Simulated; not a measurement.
# Ca4Bi7, PBE: a self-consistent calculation at fixed positions

Program: an electronic-structure code (development build), plane waves with its own PAW datasets. The cell is a crystal's, with a point defect. It was generated, and needn't be a real material.

## Input

Lengths are in Å, energies in eV and positions fractional. Keys for the starting density, mixing and convergence are left out.

```yaml
crystal:
  lattice:
    - [4.81368, 0.003298, -0.005144]
    - [2.405899, -8.767365, -4.716868]
    - [0.010103, 0.007508, -9.442485]
  atoms:
    - { symbol: Ca, position: [0.097584, 0.779121, 0.457608] }
    - { symbol: Ca, position: [0.135195, 0.831783, 0.960544] }
    - { symbol: Ca, position: [0.9119, 0.200845, 0.030083] }
    - { symbol: Ca, position: [0.928762, 0.213002, 0.523194] }
    - { symbol: Bi, position: [0.450163, 0.124006, 0.314267] }
    - { symbol: Bi, position: [0.519869, 0.876352, 0.184384] }
    - { symbol: Bi, position: [0.550169, 0.858228, 0.688291] }
    - { symbol: Bi, position: [0.759771, 0.485812, 0.124025] }
    - { symbol: Bi, position: [0.742217, 0.533655, 0.591559] }
    - { symbol: Bi, position: [0.303948, 0.450323, 0.38182] }
    - { symbol: Bi, position: [0.259793, 0.466311, 0.910495] }
kpoints:
  mp_grid: { grid: [4, 2, 2], shift: [0.0, 0.0, 0.5] }
magnetization:
  spin_polarized: false
scf:
  occupations: { method: gaussian, width: 0.2875 }
  lower_state_search: "off"
hamiltonian:
  pseudopotentials: { kind: paw }
  xc: pbe
basis:
  ecutwfc: 420
```

## Result

- Free energy: -94047.6162 eV per cell, -8549.7833 eV per atom (its zero depends on the PAW datasets)
- Energy extrapolated to zero smearing: -94047.4811 eV per cell
- Valence electrons: 145
- k-points at the start of the run: 8
- Spin: not polarised

Electrons near each atom are the smooth valence density's integral over a sphere (radii in Å: Ca 1.40, Bi 1.40). The spheres may overlap, only waves up to 11 Å⁻¹ are summed, and the values aren't ionic charges.

| Atom | Electrons |
|---|---|
| Ca 1 | 8.39 |
| Ca 2 | 8.35 |
| Ca 3 | 8.36 |
| Ca 4 | 8.38 |
| Bi 5 | 12.81 |
| Bi 6 | 12.88 |
| Bi 7 | 12.81 |
| Bi 8 | 12.81 |
| Bi 9 | 12.79 |
| Bi 10 | 12.84 |
| Bi 11 | 12.80 |

Long-wave Fourier components of the smooth valence density, as its integral over the cell times exp(-iG·r), in electrons:

| h k l | d, Å | Re | Im |
|---|---|---|---|
| 0 1 0 | 8.773 | -14.5 | 4.65 |
| 0 0 1 | 8.320 | -5.36 | -17.1 |
| 0 1 1 | 8.309 | -13.5 | -5.25 |
| 0 1 -1 | 4.976 | 11.5 | 5.00 |
| 0 2 1 | 4.968 | 0.14 | 7.71 |
| 0 1 2 | 4.721 | -5.35 | -11.6 |
| 1 0 0 | 4.644 | -13.0 | -0.75 |
| 1 1 0 | 4.641 | -8.58 | -11.7 |
| 0 2 0 | 4.386 | 14.4 | 20.4 |
| 1 1 1 | 4.292 | 10.9 | 3.47 |
| 1 0 -1 | 4.285 | 8.70 | -13.2 |
| 0 0 2 | 4.160 | 13.2 | -5.39 |
| 0 2 2 | 4.155 | -5.81 | -7.52 |
| 1 0 1 | 3.858 | 1.15 | 6.64 |

This state isn't known to be the ground state.
